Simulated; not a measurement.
# Lu2Se2, PBE: a self-consistent calculation at fixed positions

Program: an electronic-structure code (development build), plane waves with its own PAW datasets. The cell is a known structure type with other elements put in, at an estimated volume. It was generated, and needn't be a real material.

## Input

Lengths are in Å, energies in eV and positions fractional. Keys for the starting density, mixing and convergence are left out.

```yaml
crystal:
  lattice:
    - [2.209934, 3.827714, 0.0]
    - [-2.209934, 3.827714, 0.0]
    - [0.0, 0.0, 7.209107]
  atoms:
    - { symbol: Lu, position: [0.33333, 0.33334, 0.0] }
    - { symbol: Lu, position: [0.66666, 0.66667, 0.5] }
    - { symbol: Se, position: [0.33333, 0.33334, 0.385] }
    - { symbol: Se, position: [0.66666, 0.66667, 0.885] }
kpoints:
  mp_grid: { grid: [5, 5, 3], shift: [0.0, 0.0, 0.0] }
magnetization:
  spin_polarized: false
scf:
  occupations: { method: fermi_dirac }
  lower_state_search: "off"
hamiltonian:
  pseudopotentials: { kind: paw }
  xc: pbe
basis:
  ecutwfc: 420
```

## Result

- Free energy: -40407.3159 eV per cell, -10101.8290 eV per atom (its zero depends on the PAW datasets)
- Energy extrapolated to zero smearing: -40407.2449 eV per cell
- Valence electrons: 82
- k-points at the start of the run: 10
- Spin: not polarised

Electrons near each atom are the smooth valence density's integral over a sphere (radii in Å: Lu 1.40, Se 1.40). The spheres may overlap, only waves up to 11 Å⁻¹ are summed, and the values aren't ionic charges.

| Atom | Electrons |
|---|---|
| Lu 1 | 22.90 |
| Lu 2 | 22.90 |
| Se 3 | 15.25 |
| Se 4 | 15.25 |

Long-wave Fourier components of the smooth valence density, as its integral over the cell times exp(-iG·r), in electrons:

| h k l | d, Å | Re | Im |
|---|---|---|---|
| 0 1 0 | 3.828 | -31.8 | 0.00 |
| 1 0 0 | 3.828 | -31.8 | 0.00 |
| 1 1 0 | 3.828 | -31.8 | 0.00 |
| 0 0 2 | 3.605 | 40.8 | 24.1 |
| 0 1 1 | 3.381 | -13.5 | -16.4 |
| 0 1 -1 | 3.381 | 13.5 | -16.4 |
| 1 0 1 | 3.381 | -13.5 | -16.4 |
| 1 0 -1 | 3.381 | 13.5 | -16.4 |
| 1 1 1 | 3.381 | 13.5 | 16.4 |
| 1 1 -1 | 3.381 | -13.5 | 16.4 |
| 0 1 2 | 2.624 | -17.1 | -9.88 |
| 0 1 -2 | 2.624 | -17.1 | 9.88 |
| 1 0 2 | 2.624 | -17.1 | -9.88 |
| 1 0 -2 | 2.624 | -17.1 | 9.88 |

This state isn't known to be the ground state.
